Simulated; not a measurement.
# CuO2Cr, a composed functional: a self-consistent calculation at fixed positions

Program: an electronic-structure code (development build), plane waves with its own PAW datasets. The cell is strained, with displaced atoms. It was generated, and needn't be a real material.

## Input

Lengths are in Å, energies in eV and positions fractional. Keys for the starting density, mixing and convergence are left out.

```yaml
crystal:
  lattice:
    - [2.869187, -0.027342, -0.055581]
    - [-1.458272, 2.472081, 0.001117]
    - [-0.090763, -1.697981, 5.705859]
  atoms:
    - { symbol: Cu, position: [0.059106, 0.987649, 0.995064] }
    - { symbol: O, position: [0.097593, 0.235733, 0.345898] }
    - { symbol: O, position: [0.980716, 0.867278, 0.725295] }
    - { symbol: Cr, position: [0.44497, 0.033862, 0.47123] }
kpoints:
  mp_grid: { grid: [5, 5, 2], shift: [0, 0, 0] }
magnetization:
  spin_polarized: false
scf:
  occupations: { method: fermi_dirac }
hamiltonian:
  pseudopotentials: { kind: paw }
  xc: { preset: r2scan0, exx: 0.387 }
basis:
  ecutwfc: 500
```

## Result

The hybrid ran on the mesh above. Its free energy and density were then corrected to a 7×8×3 mesh, by adding the change that an r2SCAN run showed between the two meshes.

- Free energy: -11139.4434 eV per cell, -2784.8608 eV per atom (its zero depends on the PAW datasets)
- Valence electrons: 45
- k-points at the start of the run: 26
- Spin: not polarised

Electrons near each atom are the smooth valence density's integral over a sphere (radii in Å: Cu 1.40, O 0.95, Cr 1.40). The spheres may overlap, only waves up to 11 Å⁻¹ are summed, and the values aren't ionic charges.

| Atom | Electrons |
|---|---|
| Cu 1 | 19.82 |
| O 2 | 6.05 |
| O 3 | 5.99 |
| Cr 4 | 15.00 |

Long-wave Fourier components of the smooth valence density, as its integral over the cell times exp(-iG·r), in electrons:

| h k l | d, Å | Re | Im |
|---|---|---|---|
| 0 0 1 | 5.684 | 1.46 | -0.59 |
| 0 0 2 | 2.842 | 16.9 | 6.82 |
| 1 -1 0 | 2.480 | 10.5 | -9.64 |
| 0 1 -1 | 2.440 | 11.1 | 3.15 |
| 1 0 0 | 2.416 | 11.6 | -9.21 |
| 1 0 -1 | 2.388 | 19.5 | -3.77 |
| 1 -1 1 | 2.383 | 20.6 | -0.33 |
| 0 1 0 | 2.348 | 23.0 | -1.56 |
| 1 -1 -1 | 2.177 | 11.5 | -4.80 |
| 0 1 -2 | 2.150 | 12.0 | -4.52 |
| 1 0 1 | 2.089 | 13.2 | 1.57 |
| 1 0 -2 | 2.035 | -1.76 | -5.95 |
| 1 -1 2 | 1.994 | 0.84 | -7.52 |
| 0 1 1 | 1.974 | -0.15 | 4.51 |

This state isn't known to be the ground state.
